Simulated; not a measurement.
# Ba3As2B8, r2SCAN: a self-consistent calculation at fixed positions

Program: an electronic-structure code (development build), plane waves with its own PAW datasets. The cell is a known structure type with other elements put in, at an estimated volume. It was generated, and needn't be a real material.

## Input

Lengths are in Å, energies in eV and positions fractional. Keys for the starting density, mixing and convergence are left out.

```yaml
crystal:
  lattice:
    - [2.841194, 4.921091, 0.0]
    - [-2.841194, 4.921091, 0.0]
    - [0.0, -3.280724, 6.95059]
  atoms:
    - { symbol: Ba, position: [0.0, 0.0, 0.0] }
    - { symbol: Ba, position: [0.20584, 0.20584, 0.61752] }
    - { symbol: Ba, position: [0.79416, 0.79416, 0.38248] }
    - { symbol: As, position: [0.4069, 0.40691, 0.22071] }
    - { symbol: As, position: [0.5931, 0.59309, 0.77929] }
    - { symbol: B, position: [0.2747, 0.7536, 0.303] }
    - { symbol: B, position: [0.2747, 0.2747, 0.303] }
    - { symbol: B, position: [0.7536, 0.2747, 0.303] }
    - { symbol: B, position: [0.7253, 0.2464, 0.697] }
    - { symbol: B, position: [0.2464, 0.7253, 0.697] }
    - { symbol: B, position: [0.7253, 0.7253, 0.697] }
    - { symbol: B, position: [0.32693, 0.32694, 0.9808] }
    - { symbol: B, position: [0.67307, 0.67306, 0.0192] }
kpoints:
  mp_grid: { grid: [4, 4, 3], shift: [0.5, 0.5, 0.0] }
magnetization:
  spin_polarized: false
scf:
  occupations: { method: fermi_dirac }
  lower_state_search: "off"
hamiltonian:
  pseudopotentials: { kind: paw }
  xc: r2scan
basis:
  ecutwfc: 500
```

## Result

- Free energy: -28841.7458 eV per cell, -2218.5958 eV per atom (its zero depends on the PAW datasets)
- Energy extrapolated to zero smearing: -28841.6347 eV per cell
- Valence electrons: 84
- k-points at the start of the run: 16
- Spin: not polarised

Electrons near each atom are the smooth valence density's integral over a sphere (radii in Å: Ba 1.40, As 1.40, B 1.15). The spheres may overlap, only waves up to 11 Å⁻¹ are summed, and the values aren't ionic charges.

| Atom | Electrons |
|---|---|
| Ba 1 | 7.57 |
| Ba 2 | 7.63 |
| Ba 3 | 7.63 |
| As 4 | 16.27 |
| As 5 | 16.27 |
| B 6 | 3.08 |
| B 7 | 3.08 |
| B 8 | 3.08 |
| B 9 | 3.08 |
| B 10 | 3.08 |
| B 11 | 3.08 |
| B 12 | 3.06 |
| B 13 | 3.06 |

Long-wave Fourier components of the smooth valence density, as its integral over the cell times exp(-iG·r), in electrons:

| h k l | d, Å | Re | Im |
|---|---|---|---|
| 0 0 1 | 6.951 | 1.15 | 0.00 |
| 0 1 0 | 4.790 | -14.3 | 0.00 |
| 1 0 0 | 4.790 | -14.3 | 0.00 |
| 1 1 -1 | 4.790 | -14.3 | 0.00 |
| 0 1 -1 | 4.450 | 7.21 | 0.00 |
| 1 0 -1 | 4.450 | 7.21 | 0.00 |
| 1 1 0 | 4.450 | 7.22 | 0.00 |
| 0 1 1 | 3.579 | -11.0 | 0.00 |
| 1 0 1 | 3.579 | -11.0 | 0.00 |
| 1 1 -2 | 3.579 | -11.0 | 0.00 |
| 0 0 2 | 3.475 | -20.1 | 0.00 |
| 0 1 -2 | 3.182 | 28.4 | 0.00 |
| 1 0 -2 | 3.182 | 28.4 | 0.00 |
| 1 1 1 | 3.182 | 28.4 | 0.00 |

This state isn't known to be the ground state.
